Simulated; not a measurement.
# O6Pr2Cs4, PBE: a self-consistent calculation at fixed positions

Program: an electronic-structure code (development build), plane waves with its own PAW datasets. The cell is strained, with displaced atoms. It was generated, and needn't be a real material.

## Input

Lengths are in Å, energies in eV and positions fractional. Keys for the starting density, mixing and convergence are left out.

```yaml
crystal:
  lattice:
    - [5.615737, 3.763727, -0.107737]
    - [5.667852, -3.841136, -0.084205]
    - [0.107551, 0.019586, -6.569622]
  atoms:
    - { symbol: O, position: [0.131354, 0.119608, 0.985821] }
    - { symbol: O, position: [0.888867, 0.892947, 0.483308] }
    - { symbol: O, position: [0.88922, 0.87717, 0.016979] }
    - { symbol: O, position: [0.145036, 0.131595, 0.512636] }
    - { symbol: Pr, position: [0.064646, 0.914811, 0.752973] }
    - { symbol: Pr, position: [0.89506, 0.105969, 0.246211] }
    - { symbol: Cs, position: [0.501416, 0.168777, 0.754793] }
    - { symbol: Cs, position: [0.518193, 0.790129, 0.263612] }
    - { symbol: Cs, position: [0.805695, 0.526302, 0.76693] }
    - { symbol: Cs, position: [0.191067, 0.450179, 0.243296] }
    - { symbol: O, position: [0.348642, 0.653907, 0.837918] }
    - { symbol: O, position: [0.614074, 0.364473, 0.296633] }
kpoints:
  mp_grid: { grid: [3, 3, 3], shift: [0.0, 0.5, 0.0] }
magnetization:
  spin_polarized: false
scf:
  occupations: { method: fermi_dirac }
  lower_state_search: "off"
hamiltonian:
  pseudopotentials: { kind: paw }
  xc: pbe
basis:
  ecutwfc: 420
```

## Result

- Free energy: -39967.2146 eV per cell, -3330.6012 eV per atom (its zero depends on the PAW datasets)
- Energy extrapolated to zero smearing: -39966.9107 eV per cell
- Valence electrons: 98
- k-points at the start of the run: 14
- Spin: not polarised

Electrons near each atom are the smooth valence density's integral over a sphere (radii in Å: O 0.95, Pr 1.40, Cs 1.40). The spheres may overlap, only waves up to 11 Å⁻¹ are summed, and the values aren't ionic charges.

| Atom | Electrons |
|---|---|
| O 1 | 5.59 |
| O 2 | 5.67 |
| O 3 | 5.66 |
| O 4 | 5.55 |
| Pr 5 | 10.76 |
| Pr 6 | 10.77 |
| Cs 7 | 6.71 |
| Cs 8 | 6.72 |
| Cs 9 | 6.71 |
| Cs 10 | 6.73 |
| O 11 | 5.54 |
| O 12 | 5.61 |

Long-wave Fourier components of the smooth valence density, as its integral over the cell times exp(-iG·r), in electrons:

| h k l | d, Å | Re | Im |
|---|---|---|---|
| 0 0 1 | 6.567 | 2.48 | -0.90 |
| 0 1 0 | 6.346 | 18.6 | -1.62 |
| 1 0 0 | 6.265 | 17.5 | 0.62 |
| 1 1 0 | 5.639 | 19.3 | 0.81 |
| 0 1 1 | 4.594 | -10.0 | 6.17 |
| 1 0 1 | 4.588 | 8.76 | -0.95 |
| 0 1 -1 | 4.533 | 7.58 | 1.41 |
| 1 0 -1 | 4.480 | -7.25 | -4.69 |
| 1 1 1 | 4.351 | 2.56 | -0.67 |
| 1 1 -1 | 4.209 | 0.82 | 0.73 |
| 1 -1 0 | 3.802 | 21.4 | 0.51 |
| 1 2 0 | 3.389 | 2.42 | 3.74 |
| 2 1 0 | 3.352 | -1.18 | 4.08 |
| 1 -1 1 | 3.300 | 15.6 | 1.70 |

This state isn't known to be the ground state.
